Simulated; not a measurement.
# YSb, a composed functional: a self-consistent calculation at fixed positions

Program: an electronic-structure code (development build), plane waves with its own PAW datasets. The cell is a known structure type with other elements put in, then strained and with its atoms displaced. It was generated, and needn't be a real material.

## Input

Lengths are in Å, energies in eV and positions fractional. Keys for the starting density, mixing and convergence are left out.

```yaml
crystal:
  lattice:
    - [-0.0503, 2.944719, 2.972539]
    - [3.01252, -0.065829, 2.988068]
    - [3.052283, 3.00001, -0.105591]
  atoms:
    - { symbol: "Y", position: [0.513121, 0.503407, 0.514225] }
    - { symbol: Sb, position: [0.018611, 0.973486, 0.018956] }
kpoints:
  mp_grid: { grid: [5, 5, 5], shift: [0.0, 0.5, 0.5] }
magnetization:
  spin_polarized: false
scf:
  occupations: { method: methfessel_paxton, width: 0.0365 }
  lower_state_search: "off"
hamiltonian:
  pseudopotentials: { kind: paw }
  xc: { exchange: r2scan, correlation: pbe }
basis:
  ecutwfc: 500
```

## Result

- Free energy: -10360.8404 eV per cell, -5180.4202 eV per atom (its zero depends on the PAW datasets)
- Energy extrapolated to zero smearing: -10360.8403 eV per cell
- Valence electrons: 26
- k-points at the start of the run: 63
- Spin: not polarised

Electrons near each atom are the smooth valence density's integral over a sphere (radii in Å: Y 1.40, Sb 1.40). The spheres may overlap, only waves up to 11 Å⁻¹ are summed, and the values aren't ionic charges.

| Atom | Electrons |
|---|---|
| Y 1 | 8.83 |
| Sb 2 | 13.41 |

Long-wave Fourier components of the smooth valence density, as its integral over the cell times exp(-iG·r), in electrons:

| h k l | d, Å | Re | Im |
|---|---|---|---|
| 0 0 1 | 3.578 | 3.98 | -0.67 |
| 0 1 0 | 3.517 | 3.86 | 1.82 |
| 1 0 0 | 3.491 | 3.95 | -0.68 |
| 1 1 1 | 3.415 | 4.05 | 0.46 |
| 0 1 1 | 3.057 | 14.3 | -0.15 |
| 1 1 0 | 3.030 | 14.2 | -0.09 |
| 1 0 1 | 3.003 | 13.8 | -2.98 |
| 1 0 -1 | 2.185 | 9.78 | 0.04 |
| 0 1 -1 | 2.177 | 9.45 | 2.03 |
| 1 -1 0 | 2.147 | 9.30 | -1.96 |
| 1 1 2 | 2.138 | 9.26 | -2.08 |
| 1 2 1 | 2.121 | 9.31 | -0.08 |
| 2 1 1 | 2.092 | 9.00 | -1.98 |
| 1 1 -1 | 1.862 | 2.70 | 0.91 |

This state isn't known to be the ground state.
